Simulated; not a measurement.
# Mg2Dy4Si4, PBE: a self-consistent calculation at fixed positions

Program: an electronic-structure code (development build), plane waves with its own PAW datasets. The cell is strained, with displaced atoms. It was generated, and needn't be a real material.

## Input

Lengths are in Å, energies in eV and positions fractional. Keys for the starting density, mixing and convergence are left out.

```yaml
crystal:
  lattice:
    - [7.235226, -0.14929, 0.118869]
    - [-0.14929, 7.447919, -0.029197]
    - [0.069782, -0.01714, 4.317059]
  atoms:
    - { symbol: Mg, position: [0.018601, 0.978331, 0.983774] }
    - { symbol: Mg, position: [0.499986, 0.489755, 0.948078] }
    - { symbol: Dy, position: [0.180916, 0.669931, 0.501276] }
    - { symbol: Dy, position: [0.323025, 0.163648, 0.495592] }
    - { symbol: Dy, position: [0.78494, 0.347767, 0.424842] }
    - { symbol: Dy, position: [0.655199, 0.837975, 0.491119] }
    - { symbol: Si, position: [0.422744, 0.917002, 0.988174] }
    - { symbol: Si, position: [0.09881, 0.331079, 0.985207] }
    - { symbol: Si, position: [0.642828, 0.105263, 0.019523] }
    - { symbol: Si, position: [0.871913, 0.619859, 0.989888] }
kpoints:
  mp_grid: { grid: [3, 3, 4], shift: [0.5, 0.0, 0.0] }
magnetization:
  spin_polarized: false
scf:
  occupations: { method: fermi_dirac }
  lower_state_search: "off"
hamiltonian:
  pseudopotentials: { kind: paw }
  xc: pbe
basis:
  ecutwfc: 420
```

## Result

- Free energy: -48802.2313 eV per cell, -4880.2231 eV per atom (its zero depends on the PAW datasets)
- Energy extrapolated to zero smearing: -48800.6853 eV per cell
- Valence electrons: 116
- k-points at the start of the run: 19
- Spin: not polarised

Electrons near each atom are the smooth valence density's integral over a sphere (radii in Å: Mg 1.40, Dy 1.40, Si 1.40). The spheres may overlap, only waves up to 11 Å⁻¹ are summed, and the values aren't ionic charges.

| Atom | Electrons |
|---|---|
| Mg 1 | 8.94 |
| Mg 2 | 8.90 |
| Dy 3 | 17.82 |
| Dy 4 | 17.92 |
| Dy 5 | 17.96 |
| Dy 6 | 17.95 |
| Si 7 | 3.63 |
| Si 8 | 3.17 |
| Si 9 | 3.62 |
| Si 10 | 3.22 |

Long-wave Fourier components of the smooth valence density, as its integral over the cell times exp(-iG·r), in electrons:

| h k l | d, Å | Re | Im |
|---|---|---|---|
| 0 1 0 | 7.443 | 1.10 | 0.59 |
| 1 0 0 | 7.228 | -6.73 | 0.45 |
| 1 -1 0 | 5.293 | -4.42 | -6.13 |
| 1 1 0 | 5.083 | -1.54 | -1.22 |
| 0 0 1 | 4.315 | -35.8 | -4.60 |
| 1 0 1 | 3.759 | 13.2 | -0.71 |
| 0 1 -1 | 3.744 | 5.79 | -3.24 |
| 0 1 1 | 3.722 | -4.78 | -0.84 |
| 0 2 0 | 3.722 | -10.1 | 4.19 |
| 1 0 -1 | 3.654 | -1.35 | 3.67 |
| 2 0 0 | 3.614 | -19.8 | -8.66 |
| 1 -1 1 | 3.393 | 21.7 | 9.26 |
| 1 -2 0 | 3.365 | 40.4 | 5.25 |
| 1 1 1 | 3.320 | 17.2 | -0.25 |

This state isn't known to be the ground state.
